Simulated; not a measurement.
# Yb4Ir8, a composed functional: a self-consistent calculation at fixed positions

Program: an electronic-structure code (development build), plane waves with its own PAW datasets. The cell is a slab in vacuum. It was generated, and needn't be a real material.

## Input

Lengths are in Å, energies in eV and positions fractional. Keys for the starting density, mixing and convergence are left out.

```yaml
crystal:
  lattice:
    - [5.346762, 0.0, 0.0]
    - [2.71845, 4.602183, 0.0]
    - [0.0, 0.0, 23.9846842]
  atoms:
    - { symbol: Yb, position: [0.203673, 0.193009, 0.41883022] }
    - { symbol: Yb, position: [0.512219, 0.5113, 0.59354585] }
    - { symbol: Yb, position: [0.497757, 0.550125, 0.4689668] }
    - { symbol: Yb, position: [0.826297, 0.852329, 0.64560718] }
    - { symbol: Ir, position: [0.69026, 0.684878, 0.35564124] }
    - { symbol: Ir, position: [0.01132, 0.994947, 0.53179136] }
    - { symbol: Ir, position: [0.716126, 0.15273, 0.35439283] }
    - { symbol: Ir, position: [0.005762, 0.545024, 0.53236577] }
    - { symbol: Ir, position: [0.182303, 0.70567, 0.35653992] }
    - { symbol: Ir, position: [0.50376, 0.047746, 0.53061629] }
    - { symbol: Ir, position: [0.858116, 0.8717, 0.44458139] }
    - { symbol: Ir, position: [0.208493, 0.188387, 0.61959659] }
kpoints:
  mp_grid: { grid: [4, 4, 1], shift: [0.5, 0.5, 0.0] }
magnetization:
  spin_polarized: false
scf:
  occupations: { method: fermi_dirac }
  lower_state_search: "off"
hamiltonian:
  pseudopotentials: { kind: paw }
  xc:
    exchange: { pbe: { weight: 1.0, kappa: 0.629, mu: 0.1765 } }
    correlation: { pbe: { weight: 1.0, beta: 0.044 } }
efield:
  axis: 3
  dipole_correction: true
basis:
  ecutwfc: 420
```

## Result

- Free energy: -150038.2611 eV per cell, -12503.1884 eV per atom (its zero depends on the PAW datasets)
- Energy extrapolated to zero smearing: -150037.8356 eV per cell
- Valence electrons: 232
- k-points at the start of the run: 8
- Spin: not polarised

Electrons near each atom are the smooth valence density's integral over a sphere (radii in Å: Yb 1.40, Ir 1.40). The spheres may overlap, only waves up to 11 Å⁻¹ are summed, and the values aren't ionic charges.

| Atom | Electrons |
|---|---|
| Yb 1 | 22.11 |
| Yb 2 | 22.18 |
| Yb 3 | 22.20 |
| Yb 4 | 22.06 |
| Ir 5 | 15.91 |
| Ir 6 | 16.30 |
| Ir 7 | 16.02 |
| Ir 8 | 16.27 |
| Ir 9 | 16.01 |
| Ir 10 | 16.24 |
| Ir 11 | 16.32 |
| Ir 12 | 15.96 |

Long-wave Fourier components of the smooth valence density, as its integral over the cell times exp(-iG·r), in electrons:

| h k l | d, Å | Re | Im |
|---|---|---|---|
| 0 0 1 | 23.985 | -187 | -8.31 |
| 0 0 2 | 11.992 | 83.9 | 7.50 |
| 0 0 3 | 7.995 | 11.3 | 1.90 |
| 0 0 4 | 5.996 | -48.1 | -10.3 |
| 0 0 5 | 4.797 | 26.4 | 9.12 |
| 1 1 0 | 4.643 | -0.53 | 19.1 |
| 1 0 0 | 4.604 | -1.94 | 9.21 |
| 0 1 0 | 4.602 | 6.39 | 16.3 |
| 1 1 1 | 4.558 | -4.71 | -20.5 |
| 1 1 -1 | 4.558 | 3.23 | -3.41 |
| 1 0 1 | 4.521 | 2.46 | -0.99 |
| 1 0 -1 | 4.521 | 4.33 | -3.58 |
| 0 1 1 | 4.520 | -1.28 | -7.17 |
| 0 1 -1 | 4.520 | -4.23 | -12.0 |

This state isn't known to be the ground state.
